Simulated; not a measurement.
# NaBr6YRb2, r2SCAN: a self-consistent calculation at fixed positions

Program: an electronic-structure code (development build), plane waves with its own PAW datasets. The cell is a known structure type with other elements put in, at an estimated volume. It was generated, and needn't be a real material.

## Input

Lengths are in Å, energies in eV and positions fractional. Keys for the starting density, mixing and convergence are left out.

```yaml
crystal:
  lattice:
    - [0.0, 5.654882, 5.654882]
    - [5.654882, 0.0, 5.654882]
    - [5.654882, 5.654882, 0.0]
  atoms:
    - { symbol: Na, position: [0.5, 0.5, 0.5] }
    - { symbol: Br, position: [0.7554, 0.2446, 0.2446] }
    - { symbol: Br, position: [0.2446, 0.7554, 0.2446] }
    - { symbol: Br, position: [0.2446, 0.7554, 0.7554] }
    - { symbol: Br, position: [0.7554, 0.2446, 0.7554] }
    - { symbol: Br, position: [0.2446, 0.2446, 0.7554] }
    - { symbol: Br, position: [0.7554, 0.7554, 0.2446] }
    - { symbol: "Y", position: [0.0, 0.0, 0.0] }
    - { symbol: Rb, position: [0.25, 0.25, 0.25] }
    - { symbol: Rb, position: [0.75, 0.75, 0.75] }
kpoints:
  mp_grid: { grid: [3, 3, 3], shift: [0.0, 0.0, 0.0] }
magnetization:
  spin_polarized: false
scf:
  occupations: { method: fermi_dirac }
  lower_state_search: "off"
hamiltonian:
  pseudopotentials: { kind: paw }
  xc: r2scan
basis:
  ecutwfc: 500
```

## Result

- Free energy: -28681.9689 eV per cell, -2868.1969 eV per atom (its zero depends on the PAW datasets)
- Energy extrapolated to zero smearing: -28681.9689 eV per cell
- Valence electrons: 80
- k-points at the start of the run: 4
- Spin: not polarised

Electrons near each atom are the smooth valence density's integral over a sphere (radii in Å: Na 1.40, Br 1.40, Y 1.40, Rb 1.40). The spheres may overlap, only waves up to 11 Å⁻¹ are summed, and the values aren't ionic charges.

| Atom | Electrons |
|---|---|
| Na 1 | 8.25 |
| Br 2 | 6.15 |
| Br 3 | 6.15 |
| Br 4 | 6.15 |
| Br 5 | 6.15 |
| Br 6 | 6.15 |
| Br 7 | 6.15 |
| Y 8 | 8.78 |
| Rb 9 | 7.42 |
| Rb 10 | 7.42 |

Long-wave Fourier components of the smooth valence density, as its integral over the cell times exp(-iG·r), in electrons:

| h k l | d, Å | Re | Im |
|---|---|---|---|
| 0 0 1 | 6.530 | 1.93 | 0.00 |
| 0 1 0 | 6.530 | 1.93 | 0.00 |
| 1 0 0 | 6.530 | 1.93 | 0.00 |
| 1 1 1 | 6.530 | 1.93 | 0.00 |
| 0 1 1 | 5.655 | 13.8 | 0.00 |
| 1 0 1 | 5.655 | 13.8 | 0.00 |
| 1 1 0 | 5.655 | 13.8 | 0.00 |
| 0 1 -1 | 3.999 | 16.4 | 0.00 |
| 1 0 -1 | 3.999 | 16.4 | 0.00 |
| 1 1 2 | 3.999 | 16.4 | 0.00 |
| 1 2 1 | 3.999 | 16.4 | 0.00 |
| 1 -1 0 | 3.999 | 16.4 | 0.00 |
| 2 1 1 | 3.999 | 16.4 | 0.00 |
| 0 1 2 | 3.410 | -1.31 | 0.00 |

This state isn't known to be the ground state.
